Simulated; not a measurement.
# Mg2Pb2Li4, r2SCAN: a self-consistent calculation at fixed positions

Program: an electronic-structure code (development build), plane waves with its own PAW datasets. The cell is a known structure type with other elements put in, at an estimated volume, with no exact symmetry. It was generated, and needn't be a real material.

## Input

Lengths are in Å, energies in eV and positions fractional. Keys for the starting density, mixing and convergence are left out.

```yaml
crystal:
  lattice:
    - [-3.38549439, 0.00596943, 3.39485678]
    - [3.37552036, -0.00661604, 3.38488275]
    - [-0.01258547, 6.77207612, -0.00064561]
  atoms:
    - { symbol: Mg, position: [0.980858, 0.9749, 0.997236] }
    - { symbol: Mg, position: [0.475231, 0.477501, 0.471657] }
    - { symbol: Pb, position: [0.964159, 0.988972, 0.479753] }
    - { symbol: Pb, position: [0.461043, 0.51772, 0.031039] }
    - { symbol: Li, position: [0.923542, 0.553841, 0.230454] }
    - { symbol: Li, position: [0.508993, 0.878847, 0.714872] }
    - { symbol: Li, position: [0.034173, 0.582395, 0.697127] }
    - { symbol: Li, position: [0.531123, 0.999205, 0.246955] }
kpoints:
  mp_grid: { grid: [4, 4, 3], shift: [0.0, 0.0, 0.0] }
magnetization:
  spin_polarized: false
scf:
  occupations: { method: fermi_dirac }
  lower_state_search: "off"
hamiltonian:
  pseudopotentials: { kind: paw }
  xc: r2scan
basis:
  ecutwfc: 500
```

## Result

- Free energy: -28516.0647 eV per cell, -3564.5081 eV per atom (its zero depends on the PAW datasets)
- Energy extrapolated to zero smearing: -28516.0347 eV per cell
- Valence electrons: 60
- k-points at the start of the run: 26
- Spin: not polarised

Electrons near each atom are the smooth valence density's integral over a sphere (radii in Å: Mg 1.40, Pb 1.40, Li 1.40). The spheres may overlap, only waves up to 11 Å⁻¹ are summed, and the values aren't ionic charges.

| Atom | Electrons |
|---|---|
| Mg 1 | 8.79 |
| Mg 2 | 8.87 |
| Pb 3 | 12.21 |
| Pb 4 | 12.18 |
| Li 5 | 2.92 |
| Li 6 | 2.77 |
| Li 7 | 2.84 |
| Li 8 | 2.88 |

Long-wave Fourier components of the smooth valence density, as the integral over the cell of the density times exp(-iG·r), in electrons:

| h k l | d, Å | Re | Im |
|---|---|---|---|
| 0 0 1 | 6.772 | -1.05 | -5.57 |
| 1 0 0 | 4.794 | -0.19 | 0.70 |
| 0 1 0 | 4.780 | -0.21 | 5.71 |
| 1 0 1 | 3.918 | -1.59 | 0.25 |
| 0 1 -1 | 3.910 | -1.62 | 0.39 |
| 1 0 -1 | 3.908 | -4.24 | -4.20 |
| 0 1 1 | 3.900 | -4.91 | 3.87 |
| 1 1 0 | 3.390 | 23.9 | 7.97 |
| 0 0 2 | 3.386 | 23.1 | -0.88 |
| 1 -1 0 | 3.381 | 24.6 | 3.87 |
| 1 1 -1 | 3.031 | -0.11 | 1.04 |
| 1 1 1 | 3.031 | 1.68 | -3.90 |
| 1 -1 1 | 3.029 | -0.78 | -2.54 |
| 1 -1 -1 | 3.020 | 1.39 | 4.03 |

This state isn't known to be the ground state.
